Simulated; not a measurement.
# Cs2I2Tl2Hg2, PBE: a self-consistent calculation at fixed positions

Program: an electronic-structure code (development build), plane waves with its own PAW datasets. The cell is a known structure type with other elements put in, at an estimated volume. It was generated, and needn't be a real material.

## Input

Lengths are in Å, energies in eV and positions fractional. Keys for the starting density, mixing and convergence are left out.

```yaml
crystal:
  lattice:
    - [4.952684, 0.0, 0.0]
    - [2.476342, -8.02766, 0.0]
    - [0.0, 0.0, -7.830489]
  atoms:
    - { symbol: Cs, position: [0.39647, 0.20706, 0.25] }
    - { symbol: Cs, position: [0.60353, 0.79294, 0.75] }
    - { symbol: I, position: [0.29755, 0.4049, 0.75] }
    - { symbol: I, position: [0.70245, 0.5951, 0.25] }
    - { symbol: Tl, position: [0.88317, 0.23366, 0.75] }
    - { symbol: Tl, position: [0.11683, 0.76634, 0.25] }
    - { symbol: Hg, position: [0.0, 0.0, 0.5] }
    - { symbol: Hg, position: [0.0, 0.0, 0.0] }
kpoints:
  mp_grid: { grid: [4, 3, 3], shift: [0.5, 0.5, 0.0] }
magnetization:
  spin_polarized: false
scf:
  occupations: { method: fermi_dirac }
  lower_state_search: "off"
hamiltonian:
  pseudopotentials: { kind: paw }
  xc: pbe
basis:
  ecutwfc: 420
```

## Result

- Free energy: -76883.7147 eV per cell, -9610.4643 eV per atom (its zero depends on the PAW datasets)
- Energy extrapolated to zero smearing: -76883.6326 eV per cell
- Valence electrons: 118
- k-points at the start of the run: 12
- Spin: not polarised

Electrons near each atom are the smooth valence density's integral over a sphere (radii in Å: Cs 1.40, I 1.40, Tl 1.40, Hg 1.40). The spheres may overlap, only waves up to 11 Å⁻¹ are summed, and the values aren't ionic charges.

| Atom | Electrons |
|---|---|
| Cs 1 | 6.69 |
| Cs 2 | 6.69 |
| I 3 | 15.15 |
| I 4 | 15.15 |
| Tl 5 | 11.46 |
| Tl 6 | 11.46 |
| Hg 7 | 18.68 |
| Hg 8 | 18.68 |

Long-wave Fourier components of the smooth valence density, as its integral over the cell times exp(-iG·r), in electrons:

| h k l | d, Å | Re | Im |
|---|---|---|---|
| 0 1 0 | 8.028 | 17.7 | 0.00 |
| 0 1 1 | 5.605 | 25.2 | 0.00 |
| 0 1 -1 | 5.605 | -25.2 | 0.00 |
| 1 0 0 | 4.733 | 30.7 | 0.00 |
| 1 1 0 | 4.733 | 30.7 | 0.00 |
| 1 0 1 | 4.050 | 6.25 | 0.00 |
| 1 0 -1 | 4.050 | -6.25 | 0.00 |
| 1 1 1 | 4.050 | -6.25 | 0.00 |
| 1 1 -1 | 4.050 | 6.25 | 0.00 |
| 0 2 0 | 4.014 | 14.1 | 0.00 |
| 0 0 2 | 3.915 | -21.1 | 0.00 |
| 1 2 0 | 3.635 | 40.4 | 0.00 |
| 1 -1 0 | 3.635 | 40.4 | 0.00 |
| 0 2 1 | 3.572 | -22.3 | 0.00 |

This state isn't known to be the ground state.
